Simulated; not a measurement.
# ErGePd2, r2SCAN: a self-consistent calculation at fixed positions

Program: an electronic-structure code (development build), plane waves with its own PAW datasets. The cell is a known structure type with other elements put in, then strained and with its atoms displaced. It was generated, and needn't be a real material.

## Input

Lengths are in Å, energies in eV and positions fractional. Keys for the starting density, mixing and convergence are left out.

```yaml
crystal:
  lattice:
    - [0.045581, 3.328212, 3.34492]
    - [3.245861, -0.006989, 3.39749]
    - [3.156822, 3.291742, 0.082051]
  atoms:
    - { symbol: Er, position: [0.985571, 0.006296, 0.012903] }
    - { symbol: Ge, position: [0.504023, 0.489387, 0.495721] }
    - { symbol: Pd, position: [0.270663, 0.234441, 0.221808] }
    - { symbol: Pd, position: [0.718385, 0.740525, 0.749042] }
kpoints:
  mp_grid: { grid: [5, 5, 5], shift: [0.5, 0.5, 0.0] }
magnetization:
  spin_polarized: false
scf:
  occupations: { method: gaussian, width: 0.0558 }
  lower_state_search: standard
hamiltonian:
  pseudopotentials: { kind: paw }
  xc: r2scan
basis:
  ecutwfc: 500
```

## Result

- Free energy: -30373.3616 eV per cell, -7593.3404 eV per atom (its zero depends on the PAW datasets)
- Energy extrapolated to zero smearing: -30373.3400 eV per cell
- Valence electrons: 72
- k-points at the start of the run: 63
- Spin: not polarised

Electrons near each atom are the smooth valence density's integral over a sphere (radii in Å: Er 1.40, Ge 1.40, Pd 1.40). The spheres may overlap, only waves up to 11 Å⁻¹ are summed, and the values aren't ionic charges.

| Atom | Electrons |
|---|---|
| Er 1 | 20.15 |
| Ge 2 | 12.88 |
| Pd 3 | 17.38 |
| Pd 4 | 17.39 |

Long-wave Fourier components of the smooth valence density, as its integral over the cell times exp(-iG·r), in electrons:

| h k l | d, Å | Re | Im |
|---|---|---|---|
| 0 1 0 | 3.837 | 6.26 | -1.36 |
| 1 1 1 | 3.824 | 7.33 | -0.93 |
| 1 0 0 | 3.752 | 1.14 | 1.61 |
| 0 0 1 | 3.697 | 7.85 | -1.42 |
| 1 1 0 | 3.328 | 0.88 | -1.61 |
| 1 0 1 | 3.313 | 0.77 | -3.00 |
| 0 1 1 | 3.176 | 0.93 | -5.02 |
| 2 1 1 | 2.359 | 37.8 | 5.37 |
| 1 2 1 | 2.347 | 37.8 | 5.41 |
| 0 1 -1 | 2.337 | 38.4 | 0.58 |
| 1 -1 0 | 2.309 | 37.5 | 0.01 |
| 1 1 2 | 2.277 | 36.6 | 4.65 |
| 1 0 -1 | 2.252 | 36.2 | 0.58 |
| 2 2 1 | 2.023 | 0.15 | -1.54 |

This state isn't known to be the ground state.
